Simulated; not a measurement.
# Se4Ho2Rb2, PBE: a self-consistent calculation at fixed positions

Program: an electronic-structure code (development build), plane waves with its own PAW datasets. The cell is strained, with displaced atoms. It was generated, and needn't be a real material.

## Input

Lengths are in Å, energies in eV and positions fractional. Keys for the starting density, mixing and convergence are left out.

```yaml
crystal:
  lattice:
    - [6.233498, 3.559261, 0.065397]
    - [-2.0831, 3.568384, -0.069016]
    - [2.204384, 1.109418, 7.682167]
  atoms:
    - { symbol: Se, position: [0.274227, 0.498076, 0.69635] }
    - { symbol: Se, position: [0.764076, 0.020145, 0.693727] }
    - { symbol: Se, position: [0.239669, 0.993816, 0.299666] }
    - { symbol: Se, position: [0.727622, 0.492796, 0.308456] }
    - { symbol: Ho, position: [0.99519, 0.507273, 0.498621] }
    - { symbol: Ho, position: [0.501846, 0.002138, 0.495133] }
    - { symbol: Rb, position: [0.007014, 0.994212, 0.995306] }
    - { symbol: Rb, position: [0.50127, 0.500945, 0.996467] }
kpoints:
  mp_grid: { grid: [3, 4, 3], shift: [0.0, 0.0, 0.5] }
magnetization:
  spin_polarized: false
scf:
  occupations: { method: fermi_dirac }
  lower_state_search: "off"
hamiltonian:
  pseudopotentials: { kind: paw }
  xc: pbe
basis:
  ecutwfc: 420
```

## Result

- Free energy: -51057.2591 eV per cell, -6382.1574 eV per atom (its zero depends on the PAW datasets)
- Energy extrapolated to zero smearing: -51056.5839 eV per cell
- Valence electrons: 124
- k-points at the start of the run: 19
- Spin: not polarised

Electrons near each atom are the smooth valence density's integral over a sphere (radii in Å: Se 1.40, Ho 1.40, Rb 1.40). The spheres may overlap, only waves up to 11 Å⁻¹ are summed, and the values aren't ionic charges.

| Atom | Electrons |
|---|---|
| Se 1 | 15.11 |
| Se 2 | 15.13 |
| Se 3 | 15.12 |
| Se 4 | 15.15 |
| Ho 5 | 18.92 |
| Ho 6 | 18.97 |
| Rb 7 | 7.49 |
| Rb 8 | 7.51 |

Long-wave Fourier components of the smooth valence density, as its integral over the cell times exp(-iG·r), in electrons:

| h k l | d, Å | Re | Im |
|---|---|---|---|
| 0 0 1 | 7.656 | -43.3 | -0.40 |
| 1 0 0 | 6.815 | -2.08 | 0.50 |
| 1 0 1 | 6.136 | 0.33 | -1.43 |
| 1 0 -1 | 4.444 | 1.01 | -2.34 |
| 0 1 0 | 4.130 | -0.08 | -1.12 |
| 1 0 2 | 3.901 | 0.66 | 0.76 |
| 0 0 2 | 3.828 | 2.92 | 1.53 |
| 0 1 -1 | 3.687 | -1.07 | 1.06 |
| 0 1 1 | 3.585 | 1.97 | -0.31 |
| 2 0 1 | 3.555 | -14.0 | -1.47 |
| 1 1 0 | 3.534 | -12.0 | 0.37 |
| 1 -1 0 | 3.530 | -16.8 | -1.69 |
| 1 -1 1 | 3.468 | -6.39 | 1.55 |
| 2 0 0 | 3.408 | -7.05 | 0.86 |

This state isn't known to be the ground state.
